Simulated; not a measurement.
# MgSnNi2, r2SCAN: a self-consistent calculation at fixed positions

Program: an electronic-structure code (development build), plane waves with its own PAW datasets. The cell is strained, with displaced atoms. It was generated, and needn't be a real material.

## Input

Lengths are in Å, energies in eV and positions fractional. Keys for the starting density, mixing and convergence are left out.

```yaml
crystal:
  lattice:
    - [0.126416, 2.996415, 3.071779]
    - [3.315665, -0.055726, 3.253921]
    - [3.252952, 3.115845, 0.006987]
  atoms:
    - { symbol: Mg, position: [0.459278, 0.426812, 0.480001] }
    - { symbol: Sn, position: [0.089768, 0.018856, 0.979184] }
    - { symbol: Ni, position: [0.329359, 0.144903, 0.273503] }
    - { symbol: Ni, position: [0.846617, 0.759793, 0.732615] }
kpoints:
  mp_grid: { grid: [5, 5, 5], shift: [0.5, 0.5, 0.5] }
magnetization:
  spin_polarized: false
scf:
  occupations: { method: cold, width: 0.1063 }
hamiltonian:
  pseudopotentials: { kind: paw }
  xc: r2scan
basis:
  ecutwfc: 500
```

## Result

- Free energy: -19654.8173 eV per cell, -4913.7043 eV per atom (its zero depends on the PAW datasets)
- Energy extrapolated to zero smearing: -19654.8170 eV per cell
- Valence electrons: 60
- k-points at the start of the run: 63
- Spin: not polarised

Electrons near each atom are the smooth valence density's integral over a sphere (radii in Å: Mg 1.40, Sn 1.40, Ni 1.38). The spheres may overlap, only waves up to 11 Å⁻¹ are summed, and the values aren't ionic charges.

| Atom | Electrons |
|---|---|
| Mg 1 | 9.40 |
| Sn 2 | 12.52 |
| Ni 3 | 17.67 |
| Ni 4 | 17.63 |

Long-wave Fourier components of the smooth valence density, as the integral over the cell of the density times exp(-iG·r), in electrons:

| h k l | d, Å | Re | Im |
|---|---|---|---|
| 0 1 0 | 3.754 | 12.7 | -1.47 |
| 1 1 1 | 3.663 | -5.14 | -8.50 |
| 0 0 1 | 3.662 | -2.08 | 0.35 |
| 1 0 0 | 3.476 | 1.79 | -7.70 |
| 0 1 1 | 3.216 | -11.7 | -3.46 |
| 1 1 0 | 3.151 | -12.7 | 5.86 |
| 1 0 1 | 3.080 | -8.97 | 14.2 |
| 1 2 1 | 2.322 | 25.2 | 2.59 |
| 0 1 -1 | 2.268 | 31.1 | 6.91 |
| 1 1 2 | 2.250 | 30.7 | -3.93 |
| 1 -1 0 | 2.200 | 25.4 | -20.0 |
| 1 0 -1 | 2.186 | 29.5 | -14.2 |
| 2 1 1 | 2.142 | 19.3 | -15.1 |
| 1 2 2 | 1.962 | 13.8 | -8.12 |

This state isn't known to be the ground state. Spin polarisation was switched off, and a magnetic state may lie much lower.
